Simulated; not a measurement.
# La4Br2O6C2, r2SCAN: a self-consistent calculation at fixed positions

Program: an electronic-structure code (development build), plane waves with its own PAW datasets. The cell is a slab in vacuum. It was generated, and needn't be a real material.

## Input

Lengths are in Å, energies in eV and positions fractional. Keys for the starting density, mixing and convergence are left out.

```yaml
crystal:
  lattice:
    - [8.404791, 0.0, 0.0]
    - [2.670214, 8.931764, 0.0]
    - [0.0, 0.0, 20.15882709]
  atoms:
    - { symbol: La, position: [0.417355, 0.173801, 0.57293192] }
    - { symbol: La, position: [0.64663, 0.590452, 0.44494316] }
    - { symbol: La, position: [0.243488, 0.626545, 0.56859756] }
    - { symbol: La, position: [0.815256, 0.138763, 0.45618936] }
    - { symbol: Br, position: [0.16667, 0.998016, 0.53050192] }
    - { symbol: Br, position: [0.920506, 0.781054, 0.48909355] }
    - { symbol: O, position: [0.353311, 0.622786, 0.44833299] }
    - { symbol: O, position: [0.722816, 0.150407, 0.57424751] }
    - { symbol: O, position: [0.516521, 0.095892, 0.44535003] }
    - { symbol: O, position: [0.562925, 0.646632, 0.57834848] }
    - { symbol: O, position: [0.186411, 0.375953, 0.50509473] }
    - { symbol: O, position: [0.884158, 0.383058, 0.50923907] }
    - { symbol: C, position: [0.504327, 0.984937, 0.42165152] }
    - { symbol: C, position: [0.046146, 0.377843, 0.51390938] }
kpoints:
  mp_grid: { grid: [3, 2, 1], shift: [0.0, 0.0, 0.0] }
magnetization:
  spin_polarized: false
scf:
  occupations: { method: fermi_dirac }
  lower_state_search: "off"
hamiltonian:
  pseudopotentials: { kind: paw }
  xc: r2scan
efield:
  axis: 3
  dipole_correction: true
  amplitude: 0.149
basis:
  ecutwfc: 500
```

## Result

- Free energy: -34557.5107 eV per cell, -2468.3936 eV per atom (its zero depends on the PAW datasets)
- Energy extrapolated to zero smearing: -34557.3017 eV per cell
- Valence electrons: 102
- k-points at the start of the run: 4
- Spin: not polarised

Electrons near each atom are the smooth valence density's integral over a sphere (radii in Å: La 1.40, Br 1.40, O 0.95, C 1.06). The spheres may overlap, only waves up to 11 Å⁻¹ are summed, and the values aren't ionic charges.

| Atom | Electrons |
|---|---|
| La 1 | 8.09 |
| La 2 | 8.06 |
| La 3 | 8.04 |
| La 4 | 8.08 |
| Br 5 | 6.10 |
| Br 6 | 6.10 |
| O 7 | 5.49 |
| O 8 | 5.47 |
| O 9 | 6.05 |
| O 10 | 5.39 |
| O 11 | 6.01 |
| O 12 | 5.74 |
| C 13 | 4.57 |
| C 14 | 5.13 |

Long-wave Fourier components of the smooth valence density, as its integral over the cell times exp(-iG·r), in electrons:

| h k l | d, Å | Re | Im |
|---|---|---|---|
| 0 0 1 | 20.159 | -94.5 | 4.10 |
| 0 0 2 | 10.079 | 74.4 | -6.45 |
| 0 1 0 | 8.932 | -3.84 | -6.59 |
| 0 1 1 | 8.166 | 5.87 | 4.98 |
| 0 1 -1 | 8.166 | 1.89 | 7.81 |
| 1 0 0 | 8.053 | -10.5 | 1.46 |
| 1 0 1 | 7.478 | 13.7 | -1.05 |
| 1 0 -1 | 7.478 | 1.85 | -1.49 |
| 1 1 0 | 7.072 | 3.99 | 2.88 |
| 0 0 3 | 6.720 | -47.7 | 6.03 |
| 0 1 2 | 6.685 | -7.65 | -3.62 |
| 0 1 -2 | 6.685 | -0.49 | -8.26 |
| 1 1 1 | 6.674 | -5.89 | -1.42 |
| 1 1 -1 | 6.674 | -0.85 | -3.25 |

This state isn't known to be the ground state.
